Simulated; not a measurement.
# Rb2Br6W, PBEsol: a self-consistent calculation at fixed positions

Program: an electronic-structure code (development build), plane waves with its own PAW datasets. The cell is a crystal's, with a point defect. It was generated, and needn't be a real material.

## Input

Lengths are in Å, energies in eV and positions fractional. Keys for the starting density, mixing and convergence are left out.

```yaml
crystal:
  lattice:
    - [0.012069, 5.213753, 5.262053]
    - [5.248725, 0.013938, 5.260184]
    - [5.245707, 5.208865, 0.016956]
  atoms:
    - { symbol: Rb, position: [0.247394, 0.265942, 0.228227] }
    - { symbol: Rb, position: [0.760835, 0.718584, 0.751548] }
    - { symbol: Br, position: [0.817993, 0.265638, 0.190801] }
    - { symbol: Br, position: [0.247944, 0.77282, 0.214132] }
    - { symbol: Br, position: [0.2629, 0.709767, 0.768221] }
    - { symbol: Br, position: [0.775361, 0.230479, 0.732045] }
    - { symbol: Br, position: [0.218921, 0.216059, 0.755947] }
    - { symbol: W, position: [0.757043, 0.755863, 0.266453] }
    - { symbol: Br, position: [0.01976, 0.986764, 0.997917] }
kpoints:
  mp_grid: { grid: [3, 3, 3], shift: [0.0, 0.5, 0.5] }
magnetization:
  spin_polarized: false
scf:
  occupations: { method: fermi_dirac }
  lower_state_search: "off"
hamiltonian:
  pseudopotentials: { kind: paw }
  xc: pbesol
basis:
  ecutwfc: 420
```

## Result

- Free energy: -33104.4457 eV per cell, -3678.2717 eV per atom (its zero depends on the PAW datasets)
- Energy extrapolated to zero smearing: -33104.2582 eV per cell
- Valence electrons: 74
- k-points at the start of the run: 14
- Spin: not polarised

Electrons near each atom are the smooth valence density's integral over a sphere (radii in Å: Rb 1.40, Br 1.40, W 1.40). The spheres may overlap, only waves up to 11 Å⁻¹ are summed, and the values aren't ionic charges.

| Atom | Electrons |
|---|---|
| Rb 1 | 7.46 |
| Rb 2 | 7.45 |
| Br 3 | 6.06 |
| Br 4 | 6.10 |
| Br 5 | 6.01 |
| Br 6 | 5.99 |
| Br 7 | 6.26 |
| W 8 | 11.91 |
| Br 9 | 6.46 |

Long-wave Fourier components of the smooth valence density, as its integral over the cell times exp(-iG·r), in electrons:

| h k l | d, Å | Re | Im |
|---|---|---|---|
| 1 1 1 | 6.059 | 8.97 | 6.17 |
| 1 0 0 | 6.040 | 10.5 | 4.81 |
| 0 1 0 | 6.037 | 4.41 | 6.15 |
| 0 0 1 | 6.033 | 8.79 | -5.16 |
| 1 1 0 | 5.253 | -3.83 | -4.23 |
| 0 1 1 | 5.241 | 7.84 | -2.07 |
| 1 0 1 | 5.204 | 7.92 | -4.13 |
| 1 2 1 | 3.715 | 1.96 | 1.88 |
| 1 0 -1 | 3.705 | 2.14 | -1.84 |
| 2 1 1 | 3.704 | 1.51 | -2.20 |
| 1 1 2 | 3.696 | 10.9 | -2.26 |
| 0 1 -1 | 3.690 | 0.67 | -0.30 |
| 1 -1 0 | 3.690 | 11.5 | 1.33 |
| 2 2 1 | 3.170 | -5.57 | -4.79 |

This state isn't known to be the ground state.
